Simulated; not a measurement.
# K4O5Cs2Fe2Zn, PBE +U: a self-consistent calculation at fixed positions

Program: an electronic-structure code (development build), plane waves with its own PAW datasets. The cell is a crystal's, with a point defect. It was generated, and needn't be a real material.

## Input

Lengths are in Å, energies in eV and positions fractional. Keys for the starting density, mixing and convergence are left out.

```yaml
crystal:
  lattice:
    - [3.864237, 5.8812, 0.142817]
    - [3.427185, -5.609641, -0.242316]
    - [0.319874, -0.228334, -7.393751]
  atoms:
    - { symbol: K, position: [0.779166, 0.231706, 0.009799], spin: 0.0 }
    - { symbol: K, position: [0.187795, 0.736108, 0.020721], spin: 0.0 }
    - { symbol: O, position: [0.574393, 0.847439, 0.757424], spin: 0.0 }
    - { symbol: O, position: [0.143608, 0.453052, 0.223192], spin: 0.0 }
    - { symbol: O, position: [0.428426, 0.112177, 0.247501], spin: 0.0 }
    - { symbol: O, position: [0.854142, 0.584091, 0.76257], spin: 0.0 }
    - { symbol: Cs, position: [0.321146, 0.339761, 0.792326], spin: 0.0 }
    - { symbol: Cs, position: [0.654685, 0.663168, 0.216099], spin: 0.0 }
    - { symbol: Fe, position: [0.198226, 0.195378, 0.327831], spin: 4.0 }
    - { symbol: Fe, position: [0.788618, 0.790008, 0.682993], spin: -4.0 }
    - { symbol: O, position: [0.987932, 0.981201, 0.500271], spin: 0.0 }
    - { symbol: K, position: [0.24967, 0.753049, 0.487199], spin: 0.0 }
    - { symbol: K, position: [0.76623, 0.254521, 0.494371], spin: 0.0 }
    - { symbol: Zn, position: [0.910864, 0.986265, 0.877309], spin: 0.0 }
kpoints:
  mp_grid: { grid: [3, 3, 3], shift: [0.5, 0.0, 0.5] }
magnetization:
  spin_polarized: true
scf:
  occupations: { method: fermi_dirac, width: 0.014 }
  lower_state_search: "off"
hamiltonian:
  pseudopotentials: { kind: paw }
  xc: pbe
  hubbard:
    projectors: all-electron-ortho-atomic
    sites: [{ species: Fe, l: d, u_eff: 3.05 }]
total_charge: -1
basis:
  ecutwfc: 420
```

## Result

- Free energy: -32597.3104 eV per cell, -2328.3793 eV per atom (its zero depends on the PAW datasets)
- Energy extrapolated to zero smearing: -32597.3104 eV per cell
- Valence electrons: 129
- k-points at the start of the run: 14
- Spin: collinear
- Total spin moment of the cell: about 1.0 μB

Electrons near each atom are the smooth valence density's integral over a sphere (radii in Å: K 1.40, O 0.95, Cs 1.40, Fe 1.40, Zn 1.40). The spheres may overlap, only waves up to 11 Å⁻¹ are summed, and the values aren't ionic charges. The spin moments are the program's own, from other spheres that don't overlap.

| Atom | Electrons | Spin moment, μB |
|---|---|---|
| K 1 | 7.99 | 0.00 |
| K 2 | 8.01 | 0.00 |
| O 3 | 5.61 | -0.10 |
| O 4 | 5.61 | 0.09 |
| O 5 | 5.54 | 0.09 |
| O 6 | 5.71 | -0.08 |
| Cs 7 | 6.74 | 0.00 |
| Cs 8 | 6.74 | 0.02 |
| Fe 9 | 15.53 | 3.17 |
| Fe 10 | 17.44 | -2.26 |
| O 11 | 5.64 | 0.09 |
| K 12 | 7.89 | 0.00 |
| K 13 | 7.87 | 0.00 |
| Zn 14 | 11.96 | -0.01 |

Long-wave Fourier components of the smooth valence density, as its integral over the cell times exp(-iG·r), in electrons:

| h k l | d, Å | Re | Im |
|---|---|---|---|
| 0 0 1 | 7.376 | -5.67 | 5.81 |
| 1 0 0 | 6.363 | 18.4 | 6.64 |
| 0 1 0 | 5.926 | 15.5 | 4.33 |
| 1 -1 0 | 5.724 | 22.0 | 6.05 |
| 1 0 1 | 4.856 | -32.7 | 9.52 |
| 0 1 1 | 4.822 | -30.6 | 5.93 |
| 1 0 -1 | 4.781 | 32.4 | -1.69 |
| 1 -1 -1 | 4.676 | -4.17 | -7.38 |
| 0 1 -1 | 4.441 | 23.0 | -5.00 |
| 1 -1 1 | 4.382 | -12.0 | 15.3 |
| 0 0 2 | 3.688 | -14.0 | 9.23 |
| 1 1 0 | 3.632 | -7.52 | 5.78 |
| 2 -1 0 | 3.493 | 9.67 | 8.41 |
| 1 1 1 | 3.339 | -6.62 | 8.81 |

This state isn't known to be the ground state.
